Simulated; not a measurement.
# TmBr2, B3LYP: a self-consistent calculation at fixed positions

Program: an electronic-structure code (development build), plane waves with its own PAW datasets. The system is an isolated atom, molecule or cluster in a periodic box.

## Input

Lengths are in Å, energies in eV and positions fractional. Keys for the starting density, mixing and convergence are left out.

```yaml
crystal:
  lattice:
    - [12.921549, 0.0, 0.0]
    - [0.0, 12.921549, 0.0]
    - [0.0, 0.0, 12.921549]
  atoms:
    - { symbol: Tm, position: [0.5, 0.5, 0.5] }
    - { symbol: Br, position: [0.694670348, 0.5, 0.635048762] }
    - { symbol: Br, position: [0.305329652, 0.5, 0.635048762] }
kpoints:
  mp_grid: { grid: [1, 1, 1], shift: [0, 0, 0] }
magnetization:
  spin_polarized: false
scf:
  occupations: { method: fermi_dirac }
hamiltonian:
  pseudopotentials: { kind: paw }
  xc: b3lyp
basis:
  ecutwfc: 420
```

## Result

- Free energy: -18512.4828 eV per cell, -6170.8276 eV per atom (its zero depends on the PAW datasets)
- Valence electrons: 37
- Spin: not polarised

Electrons near each atom are the smooth valence density's integral over a sphere (radii in Å: Tm 1.40, Br 1.40). The spheres may overlap, only waves up to 11 Å⁻¹ are summed, and the values aren't ionic charges.

| Atom | Electrons |
|---|---|
| Tm 1 | 20.68 |
| Br 2 | 6.00 |
| Br 3 | 6.00 |

Long-wave Fourier components of the smooth valence density, as its integral over the cell times exp(-iG·r), in electrons:

| h k l | d, Å | Re | Im |
|---|---|---|---|
| 0 0 1 | 12.921 | -31.0 | 10.8 |
| 0 1 0 | 12.921 | -35.8 | 0.00 |
| 1 0 0 | 12.921 | -26.4 | 0.00 |
| 0 1 1 | 9.137 | 30.1 | -10.2 |
| 0 1 -1 | 9.137 | 30.1 | 10.2 |
| 1 0 1 | 9.137 | 24.1 | -3.63 |
| 1 0 -1 | 9.137 | 24.1 | 3.63 |
| 1 1 0 | 9.137 | 25.7 | 0.00 |
| 1 -1 0 | 9.137 | 25.7 | 0.00 |
| 1 1 1 | 7.460 | -23.6 | 3.43 |
| 1 1 -1 | 7.460 | -23.6 | -3.43 |
| 1 -1 1 | 7.460 | -23.6 | 3.43 |
| 1 -1 -1 | 7.460 | -23.6 | -3.43 |
| 0 0 2 | 6.461 | 18.9 | -12.2 |

This state isn't known to be the ground state.
